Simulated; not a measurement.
# Ni2Th, a composed functional: a self-consistent calculation at fixed positions

Program: an electronic-structure code (development build), plane waves with its own PAW datasets. The cell is a known structure type with other elements put in, at an estimated volume. It was generated, and needn't be a real material.

## Input

Lengths are in Å, energies in eV and positions fractional. Keys for the starting density, mixing and convergence are left out.

```yaml
crystal:
  lattice:
    - [4.268137, 0.0, 0.0]
    - [-2.134068, 3.696316, 0.0]
    - [0.0, 0.0, 4.04831]
  atoms:
    - { symbol: Ni, position: [0.3333, 0.6667, 0.5] }
    - { symbol: Ni, position: [0.6666, 0.3333, 0.5] }
    - { symbol: Th, position: [0.0, 0.0, 0.0] }
kpoints:
  mp_grid: { grid: [5, 5, 5], shift: [0.0, 0.0, 0.0] }
magnetization:
  spin_polarized: false
scf:
  occupations: { method: fermi_dirac }
  lower_state_search: "off"
hamiltonian:
  pseudopotentials: { kind: paw }
  xc: { exchange: { rpbe: 0.88, b88: 0.12 }, correlation: pbesol }
basis:
  ecutwfc: 420
```

## Result

- Free energy: -24975.2192 eV per cell, -8325.0731 eV per atom (its zero depends on the PAW datasets)
- Energy extrapolated to zero smearing: -24975.1466 eV per cell
- Valence electrons: 48
- k-points at the start of the run: 27
- Spin: not polarised

Electrons near each atom are the smooth valence density's integral over a sphere (radii in Å: Ni 1.38, Th 1.40). The spheres may overlap, only waves up to 11 Å⁻¹ are summed, and the values aren't ionic charges.

| Atom | Electrons |
|---|---|
| Ni 1 | 17.59 |
| Ni 2 | 17.59 |
| Th 3 | 8.42 |

Long-wave Fourier components of the smooth valence density, as its integral over the cell times exp(-iG·r), in electrons:

| h k l | d, Å | Re | Im |
|---|---|---|---|
| 0 0 1 | 4.048 | -24.5 | 0.00 |
| 0 1 0 | 3.696 | -9.44 | 0.00 |
| 1 0 0 | 3.696 | -9.45 | 0.00 |
| 1 -1 0 | 3.696 | -9.45 | 0.00 |
| 0 1 1 | 2.730 | 16.0 | 0.00 |
| 0 1 -1 | 2.730 | 16.0 | 0.00 |
| 1 0 1 | 2.730 | 16.0 | 0.00 |
| 1 0 -1 | 2.730 | 16.0 | 0.00 |
| 1 -1 1 | 2.730 | 16.0 | 0.00 |
| 1 -1 -1 | 2.730 | 16.0 | 0.00 |
| 1 1 0 | 2.134 | 23.5 | 0.01 |
| 1 -2 0 | 2.134 | 23.5 | 0.01 |
| 2 -1 0 | 2.134 | 23.5 | 0.01 |
| 0 0 2 | 2.024 | 22.2 | 0.00 |

This state isn't known to be the ground state.
